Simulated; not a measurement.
# YbSi2Ge2, r2SCAN: a self-consistent calculation at fixed positions

Program: an electronic-structure code (development build), plane waves with its own PAW datasets. The cell is a known structure type with other elements put in, at an estimated volume. It was generated, and needn't be a real material.

## Input

Lengths are in Å, energies in eV and positions fractional. Keys for the starting density, mixing and convergence are left out.

```yaml
crystal:
  lattice:
    - [0.0, 4.22189, 0.0]
    - [4.22189, 0.0, 0.0]
    - [2.110945, 2.110945, -4.932583]
  atoms:
    - { symbol: Yb, position: [0.0, 0.0, 0.0] }
    - { symbol: Si, position: [0.75, 0.25, 0.5] }
    - { symbol: Si, position: [0.25, 0.75, 0.5] }
    - { symbol: Ge, position: [0.375, 0.375, 0.25] }
    - { symbol: Ge, position: [0.625, 0.625, 0.75] }
kpoints:
  mp_grid: { grid: [5, 5, 4], shift: [0.5, 0.5, 0.5] }
magnetization:
  spin_polarized: false
scf:
  occupations: { method: fermi_dirac }
  lower_state_search: standard
hamiltonian:
  pseudopotentials: { kind: paw }
  xc: r2scan
basis:
  ecutwfc: 500
```

## Result

- Free energy: -23688.9872 eV per cell, -4737.7974 eV per atom (its zero depends on the PAW datasets)
- Energy extrapolated to zero smearing: -23688.9453 eV per cell
- Valence electrons: 60
- k-points at the start of the run: 30
- Spin: not polarised

Electrons near each atom are the smooth valence density's integral over a sphere (radii in Å: Yb 1.40, Si 1.40, Ge 1.40). The spheres may overlap, only waves up to 11 Å⁻¹ are summed, and the values aren't ionic charges.

| Atom | Electrons |
|---|---|
| Yb 1 | 22.04 |
| Si 2 | 3.59 |
| Si 3 | 3.59 |
| Ge 4 | 13.40 |
| Ge 5 | 13.40 |

Long-wave Fourier components of the smooth valence density, as its integral over the cell times exp(-iG·r), in electrons:

| h k l | d, Å | Re | Im |
|---|---|---|---|
| 0 0 1 | 4.933 | 15.3 | 0.00 |
| 0 1 0 | 3.881 | 3.14 | 0.00 |
| 0 1 1 | 3.881 | 3.13 | 0.00 |
| 1 0 0 | 3.881 | 3.14 | 0.00 |
| 1 0 1 | 3.881 | 3.13 | 0.00 |
| 1 1 1 | 2.985 | 33.6 | 0.00 |
| 1 -1 0 | 2.985 | 33.6 | 0.00 |
| 0 1 2 | 2.594 | 27.5 | 0.00 |
| 0 1 -1 | 2.594 | 27.5 | 0.00 |
| 1 0 2 | 2.594 | 27.5 | 0.00 |
| 1 0 -1 | 2.594 | 27.5 | 0.00 |
| 1 1 0 | 2.554 | 15.9 | 0.00 |
| 1 1 2 | 2.554 | 15.9 | 0.00 |
| 1 -1 1 | 2.554 | 15.9 | 0.00 |

This state isn't known to be the ground state.
